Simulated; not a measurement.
# Dy4Pt2Si2, r2SCAN: a self-consistent calculation at fixed positions

Program: an electronic-structure code (development build), plane waves with its own PAW datasets. The cell is a known structure type with other elements put in, at an estimated volume. It was generated, and needn't be a real material.

## Input

Lengths are in Å, energies in eV and positions fractional. Keys for the starting density, mixing and convergence are left out.

```yaml
crystal:
  lattice:
    - [2.338387, 4.050203, 0.0]
    - [-2.338387, 4.050203, 0.0]
    - [0.0, 0.0, 9.390927]
  atoms:
    - { symbol: Dy, position: [0.33333, 0.33334, 0.5782] }
    - { symbol: Dy, position: [0.66666, 0.66667, 0.0782] }
    - { symbol: Dy, position: [0.33333, 0.33334, 0.9218] }
    - { symbol: Dy, position: [0.66667, 0.66667, 0.4218] }
    - { symbol: Pt, position: [0.33333, 0.33334, 0.25] }
    - { symbol: Pt, position: [0.66666, 0.66667, 0.75] }
    - { symbol: Si, position: [0.0, 0.0, 0.25] }
    - { symbol: Si, position: [0.0, 0.0, 0.75] }
kpoints:
  mp_grid: { grid: [5, 5, 2], shift: [0.0, 0.0, 0.5] }
magnetization:
  spin_polarized: false
scf:
  occupations: { method: fermi_dirac }
  lower_state_search: standard
hamiltonian:
  pseudopotentials: { kind: paw }
  xc: r2scan
basis:
  ecutwfc: 500
```

## Result

- Free energy: -68811.5000 eV per cell, -8601.4375 eV per atom (its zero depends on the PAW datasets)
- Energy extrapolated to zero smearing: -68810.9226 eV per cell
- Valence electrons: 124
- k-points at the start of the run: 5
- Spin: not polarised

Electrons near each atom are the smooth valence density's integral over a sphere (radii in Å: Dy 1.40, Pt 1.40, Si 1.40). The spheres may overlap, only waves up to 11 Å⁻¹ are summed, and the values aren't ionic charges.

| Atom | Electrons |
|---|---|
| Dy 1 | 17.95 |
| Dy 2 | 17.95 |
| Dy 3 | 17.95 |
| Dy 4 | 17.95 |
| Pt 5 | 17.03 |
| Pt 6 | 17.03 |
| Si 7 | 3.16 |
| Si 8 | 3.16 |

Long-wave Fourier components of the smooth valence density, as its integral over the cell times exp(-iG·r), in electrons:

| h k l | d, Å | Re | Im |
|---|---|---|---|
| 0 0 2 | 4.696 | 1.57 | 0.00 |
| 0 1 0 | 4.050 | -39.7 | 0.00 |
| 1 0 0 | 4.050 | -39.7 | 0.00 |
| 1 1 0 | 4.050 | -39.7 | 0.00 |
| 0 1 1 | 3.719 | 1.21 | 0.00 |
| 0 1 -1 | 3.719 | -1.21 | 0.00 |
| 1 0 1 | 3.719 | 1.21 | 0.00 |
| 1 0 -1 | 3.719 | -1.21 | 0.00 |
| 1 1 1 | 3.719 | -1.21 | 0.00 |
| 1 1 -1 | 3.719 | 1.21 | 0.00 |
| 0 1 2 | 3.067 | -5.26 | 0.00 |
| 0 1 -2 | 3.067 | -5.26 | 0.00 |
| 1 0 2 | 3.067 | -5.26 | 0.00 |
| 1 0 -2 | 3.067 | -5.26 | 0.00 |

This state isn't known to be the ground state.
